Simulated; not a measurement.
# I2O6Li2F, r2SCAN +U: a self-consistent calculation at fixed positions

Program: an electronic-structure code (development build), plane waves with its own PAW datasets. The cell is a crystal's, with a point defect. It was generated, and needn't be a real material.

## Input

Lengths are in Å, energies in eV and positions fractional. Keys for the starting density, mixing and convergence are left out.

```yaml
crystal:
  lattice:
    - [2.685331, 4.887708, 0.130632]
    - [-2.590427, 4.832915, -0.018025]
    - [0.140336, 0.061374, 5.687415]
  atoms:
    - { symbol: I, position: [0.322278, 0.341469, 0.242581] }
    - { symbol: I, position: [0.66439, 0.663569, 0.75049] }
    - { symbol: O, position: [0.32749, 0.673296, 0.998815] }
    - { symbol: O, position: [0.325061, 0.00118, 0.503917] }
    - { symbol: O, position: [0.996941, 0.33291, 0.993283] }
    - { symbol: O, position: [0.678595, 0.317972, 0.505133] }
    - { symbol: O, position: [0.665957, 0.010266, 0.000392] }
    - { symbol: O, position: [0.989625, 0.673122, 0.501156] }
    - { symbol: Li, position: [0.985775, 0.00239, 0.245815] }
    - { symbol: Li, position: [0.993811, 0.001881, 0.739626] }
    - { symbol: F, position: [0.569621, 0.605853, 0.293727] }
kpoints:
  mp_grid: { grid: [4, 4, 3], shift: [0.0, 0.5, 0.0] }
magnetization:
  spin_polarized: false
scf:
  occupations: { method: fermi_dirac, width: 0.1033 }
  lower_state_search: "off"
hamiltonian:
  pseudopotentials: { kind: paw }
  xc: r2scan
  hubbard:
    projectors: all-electron-ortho-atomic
    sites: [{ species: I, l: p, u_eff: 5.5 }]
basis:
  ecutwfc: 500
```

## Result

- Free energy: -19662.4119 eV per cell, -1787.4920 eV per atom (its zero depends on the PAW datasets)
- Energy extrapolated to zero smearing: -19662.3177 eV per cell
- Valence electrons: 83
- k-points at the start of the run: 24
- Spin: not polarised

Electrons near each atom are the smooth valence density's integral over a sphere (radii in Å: I 1.40, O 0.95, Li 1.40, F 0.96). The spheres may overlap, only waves up to 11 Å⁻¹ are summed, and the values aren't ionic charges.

| Atom | Electrons |
|---|---|
| I 1 | 14.66 |
| I 2 | 14.63 |
| O 3 | 5.49 |
| O 4 | 5.45 |
| O 5 | 5.45 |
| O 6 | 5.42 |
| O 7 | 5.50 |
| O 8 | 5.52 |
| Li 9 | 2.76 |
| Li 10 | 2.77 |
| F 11 | 6.57 |

Eigenvalues of the Hubbard occupation matrices (for one spin):

- I 1 5p: 0.46 0.53 0.61
- I 2 5p: 0.47 0.52 0.59

Long-wave Fourier components of the smooth valence density, as its integral over the cell times exp(-iG·r), in electrons:

| h k l | d, Å | Re | Im |
|---|---|---|---|
| 0 0 1 | 5.680 | -1.11 | -5.63 |
| 1 1 0 | 4.859 | -5.20 | -5.75 |
| 1 0 0 | 4.670 | -12.7 | 2.76 |
| 0 1 0 | 4.595 | -13.2 | 3.62 |
| 1 1 1 | 3.732 | 14.4 | -0.06 |
| 1 0 1 | 3.713 | -16.7 | 3.01 |
| 1 1 -1 | 3.654 | -15.7 | 3.95 |
| 0 1 -1 | 3.636 | 15.7 | -6.16 |
| 0 1 1 | 3.512 | -14.5 | 3.07 |
| 1 0 -1 | 3.511 | 17.4 | -5.69 |
| 0 0 2 | 2.840 | -1.24 | 1.43 |
| 2 1 0 | 2.784 | 8.82 | 6.32 |
| 1 2 0 | 2.736 | 11.3 | 5.35 |
| 1 -1 0 | 2.635 | 13.3 | 2.17 |

This state isn't known to be the ground state.
